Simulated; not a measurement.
# Al2Sn2Sr3, HSE06: a self-consistent calculation at fixed positions

Program: an electronic-structure code (development build), plane waves with its own PAW datasets. The cell is a known structure type with other elements put in, at an estimated volume. It was generated, and needn't be a real material.

## Input

Lengths are in Å, energies in eV and positions fractional. Keys for the starting density, mixing and convergence are left out.

```yaml
crystal:
  lattice:
    - [0.0, 0.0, 5.083553]
    - [4.465362, 0.0, 0.0]
    - [2.232681, 10.028111, -2.541777]
  atoms:
    - { symbol: Al, position: [0.4378, 0.0622, 0.8756] }
    - { symbol: Al, position: [0.5622, 0.9378, 0.1244] }
    - { symbol: Sn, position: [0.3629, 0.6371, 0.7258] }
    - { symbol: Sn, position: [0.6371, 0.3629, 0.2742] }
    - { symbol: Sr, position: [0.0, 0.5, 0.0] }
    - { symbol: Sr, position: [0.1829, 0.8171, 0.3658] }
    - { symbol: Sr, position: [0.8171, 0.1829, 0.6342] }
kpoints:
  mp_grid: { grid: [3, 3, 1], shift: [0, 0, 0] }
magnetization:
  spin_polarized: false
scf:
  occupations: { method: methfessel_paxton, width: 0.2756 }
hamiltonian:
  pseudopotentials: { kind: paw }
  xc: hse06
basis:
  ecutwfc: 420
```

## Result

The hybrid ran on the mesh above. Its free energy and density were then corrected to a 4×4×2 mesh, by adding the change that a PBE run showed between the two meshes.

- Free energy: -23776.6675 eV per cell, -3396.6668 eV per atom (its zero depends on the PAW datasets)
- Valence electrons: 64
- k-points at the start of the run: 5
- Spin: not polarised

Electrons near each atom are the smooth valence density's integral over a sphere (radii in Å: Al 1.40, Sn 1.40, Sr 1.40). The spheres may overlap, only waves up to 11 Å⁻¹ are summed, and the values aren't ionic charges.

| Atom | Electrons |
|---|---|
| Al 1 | 2.07 |
| Al 2 | 2.07 |
| Sn 3 | 12.36 |
| Sn 4 | 12.36 |
| Sr 5 | 7.97 |
| Sr 6 | 7.97 |
| Sr 7 | 7.97 |

Long-wave Fourier components of the smooth valence density, as its integral over the cell times exp(-iG·r), in electrons:

| h k l | d, Å | Re | Im |
|---|---|---|---|
| 0 0 1 | 10.028 | -3.24 | 0.00 |
| 0 0 2 | 5.014 | -16.1 | 0.00 |
| 1 0 0 | 4.928 | -4.93 | 0.00 |
| 1 0 -1 | 4.928 | -4.93 | 0.00 |
| 0 1 0 | 4.359 | -12.4 | 0.00 |
| 0 1 1 | 4.359 | -12.4 | 0.00 |
| 1 0 1 | 4.047 | 10.8 | 0.00 |
| 1 0 -2 | 4.047 | 10.8 | 0.00 |
| 0 1 2 | 3.713 | 0.83 | 0.00 |
| 0 1 -1 | 3.713 | 0.83 | 0.00 |
| 1 1 0 | 3.355 | 21.6 | 0.00 |
| 1 -1 -1 | 3.355 | 21.6 | 0.00 |
| 0 0 3 | 3.343 | 20.8 | 0.00 |
| 1 1 1 | 3.182 | -15.0 | 0.00 |

This state isn't known to be the ground state.
